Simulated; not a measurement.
# Zr4P8, r2SCAN: a self-consistent calculation at fixed positions

Program: an electronic-structure code (development build), plane waves with its own PAW datasets. The cell is a slab in vacuum. It was generated, and needn't be a real material.

## Input

Lengths are in Å, energies in eV and positions fractional. Keys for the starting density, mixing and convergence are left out.

```yaml
crystal:
  lattice:
    - [6.373124, 0.0, 0.0]
    - [0.004984, -8.755534, 0.0]
    - [0.0, 0.0, 14.500606]
  atoms:
    - { symbol: Zr, position: [0.290015, 0.182645, 0.182395] }
    - { symbol: Zr, position: [0.194473, 0.651361, 0.066281] }
    - { symbol: Zr, position: [0.766438, 0.341754, 0.171763] }
    - { symbol: Zr, position: [0.714224, 0.825061, 0.049192] }
    - { symbol: P, position: [0.900008, 0.641734, 0.15151] }
    - { symbol: P, position: [0.598246, 0.168494, 0.065264] }
    - { symbol: P, position: [0.417705, 0.865071, 0.18517] }
    - { symbol: P, position: [0.081881, 0.353409, 0.039003] }
    - { symbol: P, position: [0.871676, 0.037577, 0.178972] }
    - { symbol: P, position: [0.652876, 0.547997, 0.057219] }
    - { symbol: P, position: [0.381727, 0.461864, 0.17376] }
    - { symbol: P, position: [0.112606, 0.954246, 0.050592] }
kpoints:
  mp_grid: { grid: [3, 2, 1], shift: [0.5, 0.0, 0.0] }
magnetization:
  spin_polarized: false
scf:
  occupations: { method: fermi_dirac }
  lower_state_search: "off"
hamiltonian:
  pseudopotentials: { kind: paw }
  xc: r2scan
basis:
  ecutwfc: 500
```

## Result

- Free energy: -22852.3087 eV per cell, -1904.3591 eV per atom (its zero depends on the PAW datasets)
- Energy extrapolated to zero smearing: -22852.1543 eV per cell
- Valence electrons: 88
- k-points at the start of the run: 4
- Spin: not polarised

Electrons near each atom are the smooth valence density's integral over a sphere (radii in Å: Zr 1.40, P 1.39). The spheres may overlap, only waves up to 11 Å⁻¹ are summed, and the values aren't ionic charges.

| Atom | Electrons |
|---|---|
| Zr 1 | 9.94 |
| Zr 2 | 10.19 |
| Zr 3 | 10.15 |
| Zr 4 | 10.08 |
| P 5 | 4.96 |
| P 6 | 4.44 |
| P 7 | 4.17 |
| P 8 | 4.24 |
| P 9 | 4.30 |
| P 10 | 4.71 |
| P 11 | 4.58 |
| P 12 | 4.31 |

Long-wave Fourier components of the smooth valence density, as its integral over the cell times exp(-iG·r), in electrons:

| h k l | d, Å | Re | Im |
|---|---|---|---|
| 0 0 1 | 14.501 | 58.9 | -52.1 |
| 0 1 0 | 8.755 | -3.22 | -0.65 |
| 0 1 1 | 7.495 | -10.5 | 7.74 |
| 0 1 -1 | 7.495 | 4.31 | 4.56 |
| 0 0 2 | 7.250 | 6.68 | -54.5 |
| 1 0 0 | 6.373 | 0.33 | 2.14 |
| 1 0 1 | 5.835 | 2.19 | 4.31 |
| 1 0 -1 | 5.835 | 1.77 | 0.97 |
| 0 1 2 | 5.584 | -3.06 | 20.1 |
| 0 1 -2 | 5.584 | -0.09 | 13.1 |
| 1 1 0 | 5.154 | -3.28 | 2.14 |
| 1 -1 0 | 5.151 | -0.37 | -2.42 |
| 1 1 1 | 4.856 | -3.94 | 4.79 |
| 1 1 -1 | 4.856 | -1.78 | 3.24 |

This state isn't known to be the ground state.
